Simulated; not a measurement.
# ZrK2B2O6, PBE: a self-consistent calculation at fixed positions

Program: an electronic-structure code (development build), plane waves with its own PAW datasets. The cell is a slab in vacuum. It was generated, and needn't be a real material.

## Input

Lengths are in Å, energies in eV and positions fractional. Keys for the starting density, mixing and convergence are left out.

```yaml
crystal:
  lattice:
    - [6.503865, 0.0, 0.0]
    - [2.412318, 8.491825, 0.0]
    - [0.0, 0.0, 11.718139]
  atoms:
    - { symbol: Zr, position: [0.627812, 0.402513, 0.169654] }
    - { symbol: K, position: [0.056498, 0.594876, 0.177464] }
    - { symbol: K, position: [0.212487, 0.178551, 0.172536] }
    - { symbol: B, position: [0.419742, 0.787763, 0.180511] }
    - { symbol: B, position: [0.822541, 0.985956, 0.171198] }
    - { symbol: O, position: [0.589643, 0.645052, 0.169605] }
    - { symbol: O, position: [0.358128, 0.871217, 0.072466] }
    - { symbol: O, position: [0.857322, 0.363653, 0.052002] }
    - { symbol: O, position: [0.369101, 0.412275, 0.055145] }
    - { symbol: O, position: [0.673271, 0.133443, 0.179565] }
    - { symbol: O, position: [0.876034, 0.921539, 0.075775] }
kpoints:
  mp_grid: { grid: [3, 2, 1], shift: [0.0, 0.5, 0.0] }
magnetization:
  spin_polarized: false
scf:
  occupations: { method: fermi_dirac }
  lower_state_search: "off"
hamiltonian:
  pseudopotentials: { kind: paw }
  xc: pbe
basis:
  ecutwfc: 420
```

## Result

- Free energy: -10975.0788 eV per cell, -997.7344 eV per atom (its zero depends on the PAW datasets)
- Energy extrapolated to zero smearing: -10975.0278 eV per cell
- Valence electrons: 72
- k-points at the start of the run: 3
- Spin: not polarised

Electrons near each atom are the smooth valence density's integral over a sphere (radii in Å: Zr 1.40, K 1.40, B 1.15, O 0.95). The spheres may overlap, only waves up to 11 Å⁻¹ are summed, and the values aren't ionic charges.

| Atom | Electrons |
|---|---|
| Zr 1 | 10.22 |
| K 2 | 7.82 |
| K 3 | 7.82 |
| B 4 | 3.61 |
| B 5 | 4.65 |
| O 6 | 5.74 |
| O 7 | 5.53 |
| O 8 | 5.49 |
| O 9 | 5.44 |
| O 10 | 5.73 |
| O 11 | 5.76 |

Long-wave Fourier components of the smooth valence density, as its integral over the cell times exp(-iG·r), in electrons:

| h k l | d, Å | Re | Im |
|---|---|---|---|
| 0 0 1 | 11.718 | 43.6 | -49.2 |
| 0 1 0 | 8.492 | -7.91 | -6.36 |
| 0 1 1 | 6.876 | -8.36 | 2.00 |
| 0 1 -1 | 6.876 | 0.02 | -9.20 |
| 1 0 0 | 6.256 | -6.36 | 6.04 |
| 1 1 0 | 5.859 | 7.80 | -0.98 |
| 0 0 2 | 5.859 | -6.90 | -49.1 |
| 1 0 1 | 5.519 | 2.22 | 8.10 |
| 1 0 -1 | 5.519 | -8.08 | -2.68 |
| 1 1 1 | 5.241 | 5.37 | -5.27 |
| 1 1 -1 | 5.241 | 6.09 | 3.31 |
| 0 1 2 | 4.823 | -1.18 | 5.44 |
| 0 1 -2 | 4.823 | 5.51 | -3.29 |
| 1 -1 0 | 4.486 | 0.45 | -2.65 |

This state isn't known to be the ground state.
